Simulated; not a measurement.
# TeAs, a composed functional: a self-consistent calculation at fixed positions

Program: an electronic-structure code (development build), plane waves with its own PAW datasets. The cell is a known structure type with other elements put in, at an estimated volume. It was generated, and needn't be a real material.

## Input

Lengths are in Å, energies in eV and positions fractional. Keys for the starting density, mixing and convergence are left out.

```yaml
crystal:
  lattice:
    - [0.0, 3.101675, 3.101675]
    - [3.101675, 0.0, 3.101675]
    - [3.101675, 3.101675, 0.0]
  atoms:
    - { symbol: Te, position: [0.0, 0.0, 0.0] }
    - { symbol: As, position: [0.5, 0.5, 0.5] }
kpoints:
  mp_grid: { grid: [3, 3, 3], shift: [0, 0, 0] }
magnetization:
  spin_polarized: false
scf:
  occupations: { method: fermi_dirac }
hamiltonian:
  pseudopotentials: { kind: paw }
  xc:
    exchange: hjs_pbesol
    correlation: pbesol
    exx: { coeff: 0.259, omega: 0.266 }
basis:
  ecutwfc: 420
```

## Result

The hybrid ran on the mesh above. Its free energy and density were then corrected to a 5×5×5 mesh, by adding the change that a PBEsol run showed between the two meshes.

- Free energy: -11754.0328 eV per cell, -5877.0164 eV per atom (its zero depends on the PAW datasets)
- Valence electrons: 31
- k-points at the start of the run: 4
- Spin: not polarised

Electrons near each atom are the smooth valence density's integral over a sphere (radii in Å: Te 1.40, As 1.40). The spheres may overlap, only waves up to 11 Å⁻¹ are summed, and the values aren't ionic charges.

| Atom | Electrons |
|---|---|
| Te 1 | 13.88 |
| As 2 | 13.60 |

Long-wave Fourier components of the smooth valence density, as its integral over the cell times exp(-iG·r), in electrons:

| h k l | d, Å | Re | Im |
|---|---|---|---|
| 0 0 1 | 3.582 | -0.34 | 0.00 |
| 0 1 0 | 3.582 | -0.34 | 0.00 |
| 1 0 0 | 3.582 | -0.34 | 0.00 |
| 1 1 1 | 3.582 | -0.34 | 0.00 |
| 0 1 1 | 3.102 | 19.7 | 0.00 |
| 1 0 1 | 3.102 | 19.7 | 0.00 |
| 1 1 0 | 3.102 | 19.7 | 0.00 |
| 0 1 -1 | 2.193 | 14.5 | 0.00 |
| 1 0 -1 | 2.193 | 14.5 | 0.00 |
| 1 1 2 | 2.193 | 14.5 | 0.00 |
| 1 2 1 | 2.193 | 14.5 | 0.00 |
| 1 -1 0 | 2.193 | 14.5 | 0.00 |
| 2 1 1 | 2.193 | 14.5 | 0.00 |
| 0 1 2 | 1.870 | -1.20 | 0.00 |

This state isn't known to be the ground state.
